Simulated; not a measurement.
# O3Mn2Sb2, r2SCAN: a self-consistent calculation at fixed positions

Program: an electronic-structure code (development build), plane waves with its own PAW datasets. The cell is a known structure type with other elements put in, at an estimated volume. It was generated, and needn't be a real material.

## Input

Lengths are in Å, energies in eV and positions fractional. Keys for the starting density, mixing and convergence are left out.

```yaml
crystal:
  lattice:
    - [2.6921475, 1.55431273, 4.28488809]
    - [-2.6921475, 1.55431273, 4.28488809]
    - [0.0, -3.10862445, 4.28488809]
  atoms:
    - { symbol: O, position: [0.0, 0.0, 0.5] }
    - { symbol: O, position: [0.5, 0.0, 0.0] }
    - { symbol: O, position: [0.0, 0.5, 0.0] }
    - { symbol: Mn, position: [0.24013, 0.24013, 0.24013], spin: 4.5 }
    - { symbol: Mn, position: [0.75987, 0.75987, 0.75987], spin: -4.5 }
    - { symbol: Sb, position: [0.0, 0.0, 0.0] }
    - { symbol: Sb, position: [0.5, 0.5, 0.5] }
kpoints:
  mp_grid: { grid: [4, 4, 4], shift: [0.0, 0.0, 0.0] }
magnetization:
  spin_polarized: true
scf:
  occupations: { method: fermi_dirac }
hamiltonian:
  pseudopotentials: { kind: paw }
  xc: r2scan
basis:
  ecutwfc: 500
```

## Result

- Free energy: -22508.0987 eV per cell, -3215.4427 eV per atom (its zero depends on the PAW datasets)
- Energy extrapolated to zero smearing: -22508.0320 eV per cell
- Valence electrons: 78
- k-points at the start of the run: 13
- Spin: collinear
- Total spin moment of the cell: about 0.0 μB

Electrons near each atom are the smooth valence density's integral over a sphere (radii in Å: O 0.95, Mn 1.40, Sb 1.40). The spheres may overlap, only waves up to 11 Å⁻¹ are summed, and the values aren't ionic charges. The spin moments are the program's own, from other spheres that don't overlap.

| Atom | Electrons | Spin moment, μB |
|---|---|---|
| O 1 | 5.79 | 0.00 |
| O 2 | 5.79 | 0.00 |
| O 3 | 5.79 | 0.00 |
| Mn 4 | 15.37 | 3.28 |
| Mn 5 | 15.37 | -3.28 |
| Sb 6 | 12.80 | 0.00 |
| Sb 7 | 12.78 | 0.00 |

Long-wave Fourier components of the smooth valence density, as its integral over the cell times exp(-iG·r), in electrons:

| h k l | d, Å | Re | Im |
|---|---|---|---|
| 0 1 0 | 4.383 | 6.74 | 0.00 |
| 1 0 0 | 4.383 | 6.74 | 0.00 |
| 0 0 1 | 4.383 | 6.74 | 0.00 |
| 1 1 1 | 4.285 | -20.0 | 0.00 |
| 1 1 0 | 3.774 | -7.35 | 0.00 |
| 0 1 1 | 3.774 | -7.35 | 0.00 |
| 1 0 1 | 3.774 | -7.35 | 0.00 |
| 0 1 -1 | 2.692 | 31.1 | 0.00 |
| 1 0 -1 | 2.692 | 31.1 | 0.00 |
| 1 -1 0 | 2.692 | 31.1 | 0.00 |
| 1 2 1 | 2.646 | 30.1 | 0.00 |
| 2 1 1 | 2.646 | 30.1 | 0.00 |
| 1 1 2 | 2.646 | 30.1 | 0.00 |
| 1 1 -1 | 2.294 | -9.92 | 0.00 |

This state isn't known to be the ground state.
